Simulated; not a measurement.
# YRbO2, r2SCAN: a self-consistent calculation at fixed positions

Program: an electronic-structure code (development build), plane waves with its own PAW datasets. The cell is a known structure type with other elements put in, at an estimated volume. It was generated, and needn't be a real material.

## Input

Lengths are in Å, energies in eV and positions fractional. Keys for the starting density, mixing and convergence are left out.

```yaml
crystal:
  lattice:
    - [3.44971, 0.0, 0.0]
    - [-1.724855, 2.987544, 0.0]
    - [-1.724855, 0.995848, 6.287126]
  atoms:
    - { symbol: "Y", position: [0.5, 0.5, 0.5] }
    - { symbol: Rb, position: [0.0, 0.0, 0.0] }
    - { symbol: O, position: [0.22, 0.78, 0.66] }
    - { symbol: O, position: [0.78, 0.22, 0.34] }
kpoints:
  mp_grid: { grid: [6, 6, 3], shift: [0.5, 0.5, 0.0] }
magnetization:
  spin_polarized: false
scf:
  occupations: { method: fermi_dirac }
  lower_state_search: "off"
hamiltonian:
  pseudopotentials: { kind: paw }
  xc: r2scan
basis:
  ecutwfc: 500
```

## Result

- Free energy: -8281.2428 eV per cell, -2070.3107 eV per atom (its zero depends on the PAW datasets)
- Energy extrapolated to zero smearing: -8281.2428 eV per cell
- Valence electrons: 32
- k-points at the start of the run: 33
- Spin: not polarised

Electrons near each atom are the smooth valence density's integral over a sphere (radii in Å: Y 1.40, Rb 1.40, O 0.95). The spheres may overlap, only waves up to 11 Å⁻¹ are summed, and the values aren't ionic charges.

| Atom | Electrons |
|---|---|
| Y 1 | 9.21 |
| Rb 2 | 7.53 |
| O 3 | 5.76 |
| O 4 | 5.76 |

Long-wave Fourier components of the smooth valence density, as its integral over the cell times exp(-iG·r), in electrons:

| h k l | d, Å | Re | Im |
|---|---|---|---|
| 0 0 1 | 6.287 | -7.94 | 0.00 |
| 0 0 2 | 3.144 | 5.86 | 0.00 |
| 0 1 0 | 2.951 | 0.65 | 0.00 |
| 1 0 0 | 2.951 | 0.65 | 0.00 |
| 1 -1 -1 | 2.951 | 0.65 | 0.00 |
| 0 1 1 | 2.848 | 0.55 | 0.00 |
| 1 0 -1 | 2.848 | 0.55 | 0.00 |
| 1 -1 0 | 2.848 | 0.55 | 0.00 |
| 0 1 -1 | 2.524 | 13.4 | 0.00 |
| 1 0 1 | 2.524 | 13.4 | 0.00 |
| 1 -1 -2 | 2.524 | 13.4 | 0.00 |
| 0 1 2 | 2.342 | 4.92 | 0.00 |
| 1 0 -2 | 2.342 | 4.92 | 0.00 |
| 1 -1 1 | 2.342 | 4.92 | 0.00 |

This state isn't known to be the ground state.
